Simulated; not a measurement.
# Tm2Pt4, r2SCAN: a self-consistent calculation at fixed positions

Program: an electronic-structure code (development build), plane waves with its own PAW datasets. The cell is a known structure type with other elements put in, at an estimated volume. It was generated, and needn't be a real material.

## Input

Lengths are in Å, energies in eV and positions fractional. Keys for the starting density, mixing and convergence are left out.

```yaml
crystal:
  lattice:
    - [0.0, 3.836376, 3.836376]
    - [3.836376, 0.0, 3.836376]
    - [3.836376, 3.836376, 0.0]
  atoms:
    - { symbol: Tm, position: [0.0, 0.0, 0.0] }
    - { symbol: Tm, position: [0.25, 0.25, 0.25] }
    - { symbol: Pt, position: [0.625, 0.625, 0.625] }
    - { symbol: Pt, position: [0.125, 0.625, 0.625] }
    - { symbol: Pt, position: [0.625, 0.625, 0.125] }
    - { symbol: Pt, position: [0.625, 0.125, 0.625] }
kpoints:
  mp_grid: { grid: [4, 4, 4], shift: [0.0, 0.0, 0.0] }
magnetization:
  spin_polarized: false
scf:
  occupations: { method: fermi_dirac }
  lower_state_search: standard
hamiltonian:
  pseudopotentials: { kind: paw }
  xc: r2scan
basis:
  ecutwfc: 500
```

## Result

- Free energy: -75998.0918 eV per cell, -12666.3486 eV per atom (its zero depends on the PAW datasets)
- Energy extrapolated to zero smearing: -75997.7432 eV per cell
- Valence electrons: 118
- k-points at the start of the run: 36 (the crystal's symmetry wasn't imposed)
- Spin: not polarised

Electrons near each atom are the smooth valence density's integral over a sphere (radii in Å: Tm 1.40, Pt 1.40). The spheres may overlap, only waves up to 11 Å⁻¹ are summed, and the values aren't ionic charges.

| Atom | Electrons |
|---|---|
| Tm 1 | 20.90 |
| Tm 2 | 20.90 |
| Pt 3 | 17.12 |
| Pt 4 | 17.12 |
| Pt 5 | 17.12 |
| Pt 6 | 17.12 |

Long-wave Fourier components of the smooth valence density, as its integral over the cell times exp(-iG·r), in electrons:

| h k l | d, Å | Re | Im |
|---|---|---|---|
| 1 1 1 | 4.430 | -1.24 | -1.24 |
| 0 0 1 | 4.430 | -1.24 | 1.24 |
| 0 1 0 | 4.430 | -1.25 | 1.25 |
| 1 0 0 | 4.430 | -1.24 | 1.24 |
| 1 1 2 | 2.713 | 29.5 | 0.00 |
| 1 -1 0 | 2.713 | 29.5 | 0.00 |
| 0 1 -1 | 2.713 | 29.5 | 0.00 |
| 1 0 -1 | 2.713 | 29.5 | 0.00 |
| 1 2 1 | 2.713 | 29.5 | 0.00 |
| 2 1 1 | 2.713 | 29.5 | 0.00 |
| 1 2 2 | 2.313 | 24.7 | -24.7 |
| 1 -1 1 | 2.313 | 24.7 | -24.7 |
| 1 -1 -1 | 2.313 | 24.7 | 24.7 |
| 2 1 2 | 2.313 | 24.7 | -24.7 |

This state isn't known to be the ground state.
